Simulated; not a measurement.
# Si4Sm2Ag4, PBE: a self-consistent calculation at fixed positions

Program: an electronic-structure code (development build), plane waves with its own PAW datasets. The cell is a slab in vacuum. It was generated, and needn't be a real material.

## Input

Lengths are in Å, energies in eV and positions fractional. Keys for the starting density, mixing and convergence are left out.

```yaml
crystal:
  lattice:
    - [4.147512, 0.0, 0.0]
    - [-0.011053, 4.156874, 0.0]
    - [0.0, 0.0, 20.294353]
  atoms:
    - { symbol: Si, position: [0.43966, 0.42591, 0.033591] }
    - { symbol: Si, position: [0.940259, 0.936951, 0.299513] }
    - { symbol: Si, position: [0.937406, 0.928828, 0.16222] }
    - { symbol: Si, position: [0.446487, 0.432406, 0.428326] }
    - { symbol: Sm, position: [0.450822, 0.451843, 0.229234] }
    - { symbol: Sm, position: [0.962555, 0.947521, 0.493175] }
    - { symbol: Ag, position: [0.937401, 0.446356, 0.096074] }
    - { symbol: Ag, position: [0.44416, 0.943906, 0.36146] }
    - { symbol: Ag, position: [0.46318, 0.936695, 0.098652] }
    - { symbol: Ag, position: [0.948779, 0.445741, 0.363724] }
kpoints:
  mp_grid: { grid: [4, 4, 1], shift: [0.0, 0.5, 0.0] }
magnetization:
  spin_polarized: false
scf:
  occupations: { method: fermi_dirac }
  lower_state_search: "off"
hamiltonian:
  pseudopotentials: { kind: paw }
  xc: pbe
basis:
  ecutwfc: 420
```

## Result

- Free energy: -49384.5733 eV per cell, -4938.4573 eV per atom (its zero depends on the PAW datasets)
- Energy extrapolated to zero smearing: -49383.6917 eV per cell
- Valence electrons: 124
- k-points at the start of the run: 8
- Spin: not polarised

Electrons near each atom are the smooth valence density's integral over a sphere (radii in Å: Si 1.40, Sm 1.40, Ag 1.40). The spheres may overlap, only waves up to 11 Å⁻¹ are summed, and the values aren't ionic charges.

| Atom | Electrons |
|---|---|
| Si 1 | 3.30 |
| Si 2 | 3.56 |
| Si 3 | 3.54 |
| Si 4 | 3.50 |
| Sm 5 | 13.66 |
| Sm 6 | 13.65 |
| Ag 7 | 18.41 |
| Ag 8 | 18.46 |
| Ag 9 | 18.42 |
| Ag 10 | 18.46 |

Long-wave Fourier components of the smooth valence density, as the integral over the cell of the density times exp(-iG·r), in electrons:

| h k l | d, Å | Re | Im |
|---|---|---|---|
| 0 0 1 | 20.294 | -6.12 | -76.0 |
| 0 0 2 | 10.147 | 8.19 | -0.43 |
| 0 0 3 | 6.765 | 2.74 | -44.1 |
| 0 0 4 | 5.074 | -32.2 | -21.9 |
| 0 1 0 | 4.157 | -0.55 | 1.20 |
| 1 0 0 | 4.147 | -0.54 | 1.21 |
| 0 1 1 | 4.072 | -12.9 | 4.49 |
| 0 1 -1 | 4.072 | -10.1 | -10.9 |
| 1 0 1 | 4.064 | -13.6 | 7.67 |
| 1 0 -1 | 4.064 | -10.9 | -9.10 |
| 0 0 5 | 4.059 | -21.5 | 12.3 |
| 0 1 2 | 3.847 | 14.3 | 6.71 |
| 0 1 -2 | 3.847 | 14.0 | 1.76 |
| 1 0 2 | 3.839 | 17.5 | 8.25 |

This state isn't known to be the ground state. Spin polarisation was switched off, and a magnetic state may lie much lower.
